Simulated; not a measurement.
# O6F2Rb6B2, a composed functional: a self-consistent calculation at fixed positions

Program: an electronic-structure code (development build), plane waves with its own PAW datasets. The cell is a known structure type with other elements put in, at an estimated volume, with no exact symmetry. It was generated, and needn't be a real material.

## Input

Lengths are in Å, energies in eV and positions fractional. Keys for the starting density, mixing and convergence are left out.

```yaml
crystal:
  lattice:
    - [3.79904008, 2.23270931, 5.71882684]
    - [-3.92617752, 2.28034586, 5.78544257]
    - [-0.02231451, -4.49779934, 5.74624506]
  atoms:
    - { symbol: O, position: [0.93321, 0.730456, 0.595376] }
    - { symbol: O, position: [0.553648, 0.917986, 0.76623] }
    - { symbol: O, position: [0.753869, 0.589749, 0.918572] }
    - { symbol: O, position: [0.051701, 0.254904, 0.436758] }
    - { symbol: O, position: [0.404372, 0.096284, 0.234197] }
    - { symbol: O, position: [0.245891, 0.441987, 0.080094] }
    - { symbol: F, position: [0.033317, 0.989198, 0.986047] }
    - { symbol: F, position: [0.489696, 0.509626, 0.494119] }
    - { symbol: Rb, position: [0.335123, 0.74779, 0.172422] }
    - { symbol: Rb, position: [0.176747, 0.315421, 0.737491] }
    - { symbol: Rb, position: [0.771632, 0.156851, 0.33631] }
    - { symbol: Rb, position: [0.678139, 0.250161, 0.802747] }
    - { symbol: Rb, position: [0.812621, 0.683912, 0.241315] }
    - { symbol: Rb, position: [0.252601, 0.834885, 0.666954] }
    - { symbol: B, position: [0.76696, 0.738408, 0.745911] }
    - { symbol: B, position: [0.258692, 0.240145, 0.235406] }
kpoints:
  mp_grid: { grid: [3, 3, 3], shift: [0.0, 0.5, 0.5] }
magnetization:
  spin_polarized: false
scf:
  occupations: { method: fermi_dirac, width: 0.0298 }
  lower_state_search: "off"
hamiltonian:
  pseudopotentials: { kind: paw }
  xc: { exchange: rpw86, correlation: pbe }
basis:
  ecutwfc: 420
```

## Result

- Free energy: -25219.5873 eV per cell, -1576.2242 eV per atom (its zero depends on the PAW datasets)
- Energy extrapolated to zero smearing: -25219.5506 eV per cell
- Valence electrons: 110
- k-points at the start of the run: 14
- Spin: not polarised

Electrons near each atom are the smooth valence density's integral over a sphere (radii in Å: O 0.95, F 0.96, Rb 1.40, B 1.15). The spheres may overlap, only waves up to 11 Å⁻¹ are summed, and the values aren't ionic charges.

| Atom | Electrons |
|---|---|
| O 1 | 5.92 |
| O 2 | 5.61 |
| O 3 | 5.85 |
| O 4 | 5.59 |
| O 5 | 6.07 |
| O 6 | 5.68 |
| F 7 | 6.70 |
| F 8 | 6.70 |
| Rb 9 | 7.51 |
| Rb 10 | 7.49 |
| Rb 11 | 7.47 |
| Rb 12 | 7.47 |
| Rb 13 | 7.47 |
| Rb 14 | 7.49 |
| B 15 | 6.17 |
| B 16 | 5.96 |

Long-wave Fourier components of the smooth valence density, as its integral over the cell times exp(-iG·r), in electrons:

| h k l | d, Å | Re | Im |
|---|---|---|---|
| 0 1 0 | 6.312 | 0.34 | 1.64 |
| 0 0 1 | 6.286 | -0.50 | 1.95 |
| 1 0 0 | 6.192 | 0.83 | -2.42 |
| 1 1 1 | 5.750 | -1.87 | -0.65 |
| 1 1 0 | 5.322 | -1.99 | -3.26 |
| 0 1 1 | 5.313 | -0.49 | 3.60 |
| 1 0 1 | 5.271 | -3.53 | -0.47 |
| 0 1 -1 | 3.911 | 6.74 | 2.00 |
| 1 0 -1 | 3.869 | 4.61 | -2.53 |
| 1 -1 0 | 3.862 | 6.21 | -0.34 |
| 1 2 1 | 3.659 | 26.9 | -0.04 |
| 1 1 2 | 3.632 | 27.3 | 2.02 |
| 2 1 1 | 3.598 | 25.0 | -3.62 |
| 1 1 -1 | 3.315 | -3.16 | 0.52 |

This state isn't known to be the ground state.
